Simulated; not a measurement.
# OLa, revPBE: a self-consistent calculation at fixed positions

Program: an electronic-structure code (development build), plane waves with its own PAW datasets. The cell is a known structure type with other elements put in, then strained and with its atoms displaced. It was generated, and needn't be a real material.

## Input

Lengths are in Å, energies in eV and positions fractional. Keys for the starting density, mixing and convergence are left out.

```yaml
crystal:
  lattice:
    - [-0.052481, 2.546463, 2.596411]
    - [2.523125, -0.068916, 2.612846]
    - [2.515527, 2.5553, -0.061318]
  atoms:
    - { symbol: O, position: [0.001955, 0.980915, 0.050538] }
    - { symbol: La, position: [0.511908, 0.489882, 0.495848] }
kpoints:
  mp_grid: { grid: [6, 6, 6], shift: [0.5, 0.0, 0.5] }
magnetization:
  spin_polarized: false
scf:
  occupations: { method: fermi_dirac }
  lower_state_search: "off"
hamiltonian:
  pseudopotentials: { kind: paw }
  xc: revpbe
basis:
  ecutwfc: 420
```

## Result

- Free energy: -6828.6501 eV per cell, -3414.3250 eV per atom (its zero depends on the PAW datasets)
- Energy extrapolated to zero smearing: -6828.6320 eV per cell
- Valence electrons: 17
- k-points at the start of the run: 108
- Spin: not polarised

Electrons near each atom are the smooth valence density's integral over a sphere (radii in Å: O 0.95, La 1.40). The spheres may overlap, only waves up to 11 Å⁻¹ are summed, and the values aren't ionic charges.

| Atom | Electrons |
|---|---|
| O 1 | 5.64 |
| La 2 | 8.37 |

Long-wave Fourier components of the smooth valence density, as its integral over the cell times exp(-iG·r), in electrons:

| h k l | d, Å | Re | Im |
|---|---|---|---|
| 0 1 0 | 3.023 | 0.40 | 0.28 |
| 0 0 1 | 3.010 | 0.22 | -1.52 |
| 1 0 0 | 2.999 | 0.47 | 0.25 |
| 1 1 1 | 2.918 | 0.47 | -0.98 |
| 1 1 0 | 2.634 | 7.25 | 0.41 |
| 1 0 1 | 2.584 | 6.83 | -1.46 |
| 0 1 1 | 2.545 | 6.81 | -0.53 |
| 0 1 -1 | 1.873 | 3.52 | 1.21 |
| 1 0 -1 | 1.847 | 3.51 | 0.71 |
| 1 -1 0 | 1.835 | 3.54 | -0.47 |
| 2 1 1 | 1.817 | 3.42 | -0.63 |
| 1 2 1 | 1.814 | 3.45 | -0.17 |
| 1 1 2 | 1.792 | 3.00 | -1.25 |
| 1 1 -1 | 1.598 | 1.51 | 0.84 |

This state isn't known to be the ground state.
